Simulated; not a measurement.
# MnBr2O2H4, a composed functional: a self-consistent calculation at fixed positions

Program: an electronic-structure code (development build), plane waves with its own PAW datasets. The cell is a known structure type with other elements put in, at an estimated volume. It was generated, and needn't be a real material.

## Input

Lengths are in Å, energies in eV and positions fractional. Keys for the starting density, mixing and convergence are left out.

```yaml
crystal:
  lattice:
    - [3.848429, 4.570951, 0.0]
    - [3.848429, -4.570951, 0.0]
    - [0.578007, 0.0, -3.790586]
  atoms:
    - { symbol: Mn, position: [0.0, 0.0, 0.0] }
    - { symbol: Br, position: [0.24089, 0.24089, 0.4415] }
    - { symbol: Br, position: [0.75911, 0.75911, 0.5585] }
    - { symbol: O, position: [0.24432, 0.75568, 0.0] }
    - { symbol: O, position: [0.75568, 0.24432, 0.0] }
    - { symbol: H, position: [0.408189, 0.786764, 0.889308] }
    - { symbol: H, position: [0.213236, 0.591811, 0.110692] }
    - { symbol: H, position: [0.591811, 0.213236, 0.110692] }
    - { symbol: H, position: [0.786764, 0.408189, 0.889308] }
kpoints:
  mp_grid: { grid: [3, 3, 5], shift: [0.5, 0.5, 0.5] }
magnetization:
  spin_polarized: false
scf:
  occupations: { method: gaussian, width: 0.2127 }
  lower_state_search: "off"
hamiltonian:
  pseudopotentials: { kind: paw }
  xc: { exchange: r2scan, correlation: pbesol }
basis:
  ecutwfc: 500
```

## Result

- Free energy: -10711.4722 eV per cell, -1190.1636 eV per atom (its zero depends on the PAW datasets)
- Energy extrapolated to zero smearing: -10711.3816 eV per cell
- Valence electrons: 45
- k-points at the start of the run: 16
- Spin: not polarised

Electrons near each atom are the smooth valence density's integral over a sphere (radii in Å: Mn 1.40, Br 1.40, O 0.95, H 0.66). The spheres may overlap, only waves up to 11 Å⁻¹ are summed, and the values aren't ionic charges.

| Atom | Electrons |
|---|---|
| Mn 1 | 13.96 |
| Br 2 | 6.14 |
| Br 3 | 6.14 |
| O 4 | 5.96 |
| O 5 | 5.96 |
| H 6 | 0.94 |
| H 7 | 0.94 |
| H 8 | 0.94 |
| H 9 | 0.94 |

Long-wave Fourier components of the smooth valence density, as its integral over the cell times exp(-iG·r), in electrons:

| h k l | d, Å | Re | Im |
|---|---|---|---|
| 0 1 0 | 5.848 | 13.4 | 0.00 |
| 1 0 0 | 5.848 | 13.4 | 0.00 |
| 1 -1 0 | 4.571 | 9.31 | 0.00 |
| 1 1 0 | 3.804 | 14.6 | 0.00 |
| 0 0 1 | 3.791 | 15.8 | 0.00 |
| 0 1 1 | 3.364 | 7.66 | 0.00 |
| 1 0 1 | 3.364 | 7.66 | 0.00 |
| 0 1 -1 | 3.025 | 12.3 | 0.00 |
| 1 0 -1 | 3.025 | 12.3 | 0.00 |
| 0 2 0 | 2.924 | -4.71 | 0.00 |
| 2 0 0 | 2.924 | -4.71 | 0.00 |
| 1 -1 1 | 2.918 | -4.76 | 0.00 |
| 1 -1 -1 | 2.918 | -4.76 | 0.00 |
| 1 1 1 | 2.914 | 25.3 | 0.00 |

This state isn't known to be the ground state.
